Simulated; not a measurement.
# Br4Si2H8C2, r2SCAN: a self-consistent calculation at fixed positions

Program: an electronic-structure code (development build), plane waves with its own PAW datasets. The cell is a known structure type with other elements put in, at an estimated volume. It was generated, and needn't be a real material.

## Input

Lengths are in Å, energies in eV and positions fractional. Keys for the starting density, mixing and convergence are left out.

```yaml
crystal:
  lattice:
    - [6.105932, 0.0, 0.0]
    - [-2.94548, 5.883012, 0.0]
    - [-0.888, -2.711274, 7.883555]
  atoms:
    - { symbol: Br, position: [0.96486, 0.8448, 0.16215] }
    - { symbol: Br, position: [0.03514, 0.1552, 0.83785] }
    - { symbol: Br, position: [0.46946, 0.67963, 0.34287] }
    - { symbol: Br, position: [0.53054, 0.32037, 0.65713] }
    - { symbol: Si, position: [0.78179, 0.62852, 0.30722] }
    - { symbol: Si, position: [0.21821, 0.37148, 0.69278] }
    - { symbol: H, position: [0.944, 0.72, 0.464] }
    - { symbol: H, position: [0.056, 0.28, 0.536] }
    - { symbol: C, position: [0.6746, 0.3026, 0.1909] }
    - { symbol: C, position: [0.3254, 0.6974, 0.8091] }
    - { symbol: H, position: [0.548686, 0.243253, 0.064647] }
    - { symbol: H, position: [0.451314, 0.756747, 0.935353] }
    - { symbol: H, position: [0.572351, 0.192537, 0.266917] }
    - { symbol: H, position: [0.427649, 0.807463, 0.733083] }
    - { symbol: H, position: [0.840411, 0.284307, 0.166392] }
    - { symbol: H, position: [0.159589, 0.715693, 0.833608] }
kpoints:
  mp_grid: { grid: [4, 3, 3], shift: [0.0, 0.5, 0.5] }
magnetization:
  spin_polarized: false
scf:
  occupations: { method: fermi_dirac, width: 0.0154 }
  lower_state_search: "off"
hamiltonian:
  pseudopotentials: { kind: paw }
  xc: r2scan
total_charge: -1
basis:
  ecutwfc: 500
```

## Result

- Free energy: -13081.3682 eV per cell, -817.5855 eV per atom (its zero depends on the PAW datasets)
- Energy extrapolated to zero smearing: -13081.3662 eV per cell
- Valence electrons: 53
- k-points at the start of the run: 19
- Spin: not polarised

Electrons near each atom are the smooth valence density's integral over a sphere (radii in Å: Br 1.40, Si 1.40, H 0.66, C 1.06). The spheres may overlap, only waves up to 11 Å⁻¹ are summed, and the values aren't ionic charges.

| Atom | Electrons |
|---|---|
| Br 1 | 6.30 |
| Br 2 | 6.30 |
| Br 3 | 6.29 |
| Br 4 | 6.29 |
| Si 5 | 4.51 |
| Si 6 | 4.51 |
| H 7 | 0.80 |
| H 8 | 0.80 |
| C 9 | 4.48 |
| C 10 | 4.48 |
| H 11 | 0.85 |
| H 12 | 0.85 |
| H 13 | 0.85 |
| H 14 | 0.85 |
| H 15 | 0.85 |
| H 16 | 0.85 |

Long-wave Fourier components of the smooth valence density, as its integral over the cell times exp(-iG·r), in electrons:

| h k l | d, Å | Re | Im |
|---|---|---|---|
| 0 0 1 | 7.884 | 0.59 | 0.00 |
| 0 1 0 | 5.563 | -4.55 | 0.00 |
| 0 1 -1 | 5.458 | -3.51 | 0.00 |
| 1 -1 0 | 5.368 | 5.39 | 0.00 |
| 1 0 0 | 5.291 | -2.62 | 0.00 |
| 1 0 -1 | 5.001 | -5.82 | 0.00 |
| 1 -1 1 | 4.574 | -8.76 | 0.00 |
| 1 -1 -1 | 4.312 | 5.28 | 0.00 |
| 0 1 1 | 3.977 | 11.5 | 0.00 |
| 1 0 1 | 3.964 | 15.9 | 0.00 |
| 0 0 2 | 3.942 | -13.9 | 0.00 |
| 0 1 -2 | 3.863 | 11.0 | 0.00 |
| 1 0 -2 | 3.618 | -2.87 | 0.00 |
| 1 1 -1 | 3.319 | 1.77 | 0.00 |

This state isn't known to be the ground state.
